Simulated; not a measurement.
# Mg2Tm3Ga3, r2SCAN: a self-consistent calculation at fixed positions

Program: an electronic-structure code (development build), plane waves with its own PAW datasets. The cell is a crystal's, with a point defect. It was generated, and needn't be a real material.

## Input

Lengths are in Å, energies in eV and positions fractional. Keys for the starting density, mixing and convergence are left out.

```yaml
crystal:
  lattice:
    - [3.60868, 6.255413, -0.014314]
    - [-3.590357, 6.244834, 0.002351]
    - [-0.010156, -0.004209, 4.384876]
  atoms:
    - { symbol: Mg, position: [0.231844, 0.769744, 0.545778] }
    - { symbol: Mg, position: [0.020103, 0.2427, 0.513423] }
    - { symbol: Tm, position: [0.619142, 0.397317, 0.976453] }
    - { symbol: Tm, position: [0.434831, 0.971283, 0.01143] }
    - { symbol: Tm, position: [0.02532, 0.550279, 0.996369] }
    - { symbol: Ga, position: [0.700192, 0.655925, 0.495064] }
    - { symbol: Ga, position: [0.33176, 0.35006, 0.46438] }
    - { symbol: Ga, position: [0.00663, 0.005155, 0.995748] }
kpoints:
  mp_grid: { grid: [3, 3, 4], shift: [0.0, 0.5, 0.5] }
magnetization:
  spin_polarized: false
scf:
  occupations: { method: fermi_dirac }
  lower_state_search: standard
hamiltonian:
  pseudopotentials: { kind: paw }
  xc: r2scan
basis:
  ecutwfc: 500
```

## Result

- Free energy: -53991.6619 eV per cell, -6748.9577 eV per atom (its zero depends on the PAW datasets)
- Energy extrapolated to zero smearing: -53991.1572 eV per cell
- Valence electrons: 128
- k-points at the start of the run: 18
- Spin: not polarised

Electrons near each atom are the smooth valence density's integral over a sphere (radii in Å: Mg 1.40, Tm 1.40, Ga 1.40). The spheres may overlap, only waves up to 11 Å⁻¹ are summed, and the values aren't ionic charges.

| Atom | Electrons |
|---|---|
| Mg 1 | 9.00 |
| Mg 2 | 9.08 |
| Tm 3 | 20.85 |
| Tm 4 | 20.82 |
| Tm 5 | 20.86 |
| Ga 6 | 12.09 |
| Ga 7 | 12.09 |
| Ga 8 | 12.11 |

Long-wave Fourier components of the smooth valence density, as its integral over the cell times exp(-iG·r), in electrons:

| h k l | d, Å | Re | Im |
|---|---|---|---|
| 1 1 0 | 6.250 | -7.14 | -12.7 |
| 1 0 0 | 6.246 | -1.29 | -7.04 |
| 0 1 0 | 6.231 | -16.0 | -2.49 |
| 0 0 1 | 4.385 | 29.3 | 2.43 |
| 2 1 0 | 3.611 | 12.6 | 17.2 |
| 1 2 0 | 3.602 | 8.18 | -29.1 |
| 1 -1 0 | 3.599 | -7.31 | -19.5 |
| 1 0 -1 | 3.597 | -0.28 | 6.77 |
| 1 1 -1 | 3.593 | -1.06 | -4.35 |
| 0 1 1 | 3.591 | 5.41 | -3.83 |
| 1 1 1 | 3.586 | 2.70 | 9.12 |
| 0 1 -1 | 3.581 | 8.26 | -0.65 |
| 1 0 1 | 3.580 | -3.38 | 10.8 |
| 2 2 0 | 3.125 | 32.2 | 0.22 |

This state isn't known to be the ground state.
